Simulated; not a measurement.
# Cu2Cl2O2, a composed functional: a self-consistent calculation at fixed positions

Program: an electronic-structure code (development build), plane waves with its own PAW datasets. The cell is a known structure type with other elements put in, at an estimated volume. It was generated, and needn't be a real material.

## Input

Lengths are in Å, energies in eV and positions fractional. Keys for the starting density, mixing and convergence are left out.

```yaml
crystal:
  lattice:
    - [3.793619, 0.0, 0.0]
    - [0.0, 3.31189, 0.0]
    - [0.0, 0.0, 7.938499]
  atoms:
    - { symbol: Cu, position: [0.0, 0.5, 0.1148], spin: 1.0 }
    - { symbol: Cu, position: [0.5, 0.0, 0.8852], spin: 1.0 }
    - { symbol: Cl, position: [0.0, 0.0, 0.3279] }
    - { symbol: Cl, position: [0.5, 0.5, 0.6721] }
    - { symbol: O, position: [0.0, 0.0, 0.9542] }
    - { symbol: O, position: [0.5, 0.5, 0.0458] }
kpoints:
  mp_grid: { grid: [5, 5, 3], shift: [0, 0, 0] }
magnetization:
  spin_polarized: true
scf:
  occupations: { method: fermi_dirac, width: 0.0549 }
hamiltonian:
  pseudopotentials: { kind: paw }
  xc: { preset: r2scan0, exx: 0.328 }
basis:
  ecutwfc: 500
```

## Result

- Free energy: -16556.5626 eV per cell, -2759.4271 eV per atom (its zero depends on the PAW datasets)
- Energy extrapolated to zero smearing: -16556.5626 eV per cell
- Valence electrons: 64
- k-points at the start of the run: 18
- Spin: collinear
- Total spin moment of the cell: about 4.0 μB

Electrons near each atom are the smooth valence density's integral over a sphere (radii in Å: Cu 1.40, Cl 1.28, O 0.95). The spheres may overlap, only waves up to 11 Å⁻¹ are summed, and the values aren't ionic charges. The spin moments are the program's own, from other spheres that don't overlap.

| Atom | Electrons | Spin moment, μB |
|---|---|---|
| Cu 1 | 18.71 | 1.10 |
| Cu 2 | 18.71 | 1.10 |
| Cl 3 | 6.18 | 0.28 |
| Cl 4 | 6.18 | 0.28 |
| O 5 | 5.66 | 0.63 |
| O 6 | 5.66 | 0.63 |

Long-wave Fourier components of the smooth valence density, as its integral over the cell times exp(-iG·r), in electrons:

| h k l | d, Å | Re | Im |
|---|---|---|---|
| 0 0 1 | 7.939 | 32.1 | 0.00 |
| 0 0 2 | 3.969 | 7.27 | 0.00 |
| 1 0 1 | 3.423 | 0.00 | -24.3 |
| 1 0 -1 | 3.423 | 0.00 | 24.3 |
| 0 1 1 | 3.057 | 0.00 | 15.2 |
| 0 1 -1 | 3.057 | 0.00 | -15.2 |
| 1 0 2 | 2.743 | 0.00 | -17.8 |
| 1 0 -2 | 2.743 | 0.00 | 17.8 |
| 0 0 3 | 2.646 | -4.07 | 0.00 |
| 0 1 2 | 2.543 | 0.00 | 34.8 |
| 0 1 -2 | 2.543 | 0.00 | -34.8 |
| 1 1 0 | 2.495 | -13.3 | 0.00 |
| 1 -1 0 | 2.495 | -13.3 | 0.00 |
| 1 1 1 | 2.380 | -14.1 | 0.00 |

This state isn't known to be the ground state.
